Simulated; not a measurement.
# Ba2H2Cl2, PBE: a self-consistent calculation at fixed positions

Program: an electronic-structure code (development build), plane waves with its own PAW datasets. The cell is a known structure type with other elements put in, then strained and with its atoms displaced. It was generated, and needn't be a real material.

## Input

Lengths are in Å, energies in eV and positions fractional. Keys for the starting density, mixing and convergence are left out.

```yaml
crystal:
  lattice:
    - [4.530622, 0.045902, 0.046133]
    - [0.045902, 4.591411, -0.025987]
    - [0.075082, -0.042295, 7.338044]
  atoms:
    - { symbol: Ba, position: [0.97096, 0.50759, 0.180243] }
    - { symbol: Ba, position: [0.4676, 0.974697, 0.782579] }
    - { symbol: H, position: [0.955657, 0.005604, 0.945324] }
    - { symbol: H, position: [0.523366, 0.569694, 0.036482] }
    - { symbol: Cl, position: [0.980732, 0.52916, 0.687416] }
    - { symbol: Cl, position: [0.473045, 0.029105, 0.347668] }
kpoints:
  mp_grid: { grid: [4, 4, 3], shift: [0.5, 0.5, 0.5] }
magnetization:
  spin_polarized: false
scf:
  occupations: { method: fermi_dirac }
  lower_state_search: "off"
hamiltonian:
  pseudopotentials: { kind: paw }
  xc: pbe
basis:
  ecutwfc: 420
```

## Result

- Free energy: -14098.8961 eV per cell, -2349.8160 eV per atom (its zero depends on the PAW datasets)
- Energy extrapolated to zero smearing: -14098.8961 eV per cell
- Valence electrons: 36
- k-points at the start of the run: 24
- Spin: not polarised

Electrons near each atom are the smooth valence density's integral over a sphere (radii in Å: Ba 1.40, H 0.66, Cl 1.28). The spheres may overlap, only waves up to 11 Å⁻¹ are summed, and the values aren't ionic charges.

| Atom | Electrons |
|---|---|
| Ba 1 | 7.33 |
| Ba 2 | 7.34 |
| H 3 | 0.64 |
| H 4 | 0.66 |
| Cl 5 | 6.22 |
| Cl 6 | 6.20 |

Long-wave Fourier components of the smooth valence density, as its integral over the cell times exp(-iG·r), in electrons:

| h k l | d, Å | Re | Im |
|---|---|---|---|
| 0 0 1 | 7.337 | 0.98 | 1.39 |
| 0 1 0 | 4.590 | 0.06 | 1.63 |
| 1 0 0 | 4.529 | 0.01 | 0.04 |
| 0 1 -1 | 3.912 | 0.00 | -1.00 |
| 1 0 1 | 3.890 | 2.49 | 0.30 |
| 0 1 1 | 3.871 | -3.94 | 2.60 |
| 1 0 -1 | 3.819 | 1.35 | 1.29 |
| 0 0 2 | 3.668 | -10.3 | -0.50 |
| 1 1 0 | 3.257 | -13.9 | -1.89 |
| 1 -1 0 | 3.192 | -13.2 | -2.99 |
| 1 1 1 | 2.984 | 3.24 | -1.16 |
| 1 1 -1 | 2.970 | 2.33 | -0.48 |
| 1 -1 1 | 2.951 | 2.07 | 0.58 |
| 1 -1 -1 | 2.903 | 3.12 | 1.83 |

This state isn't known to be the ground state.
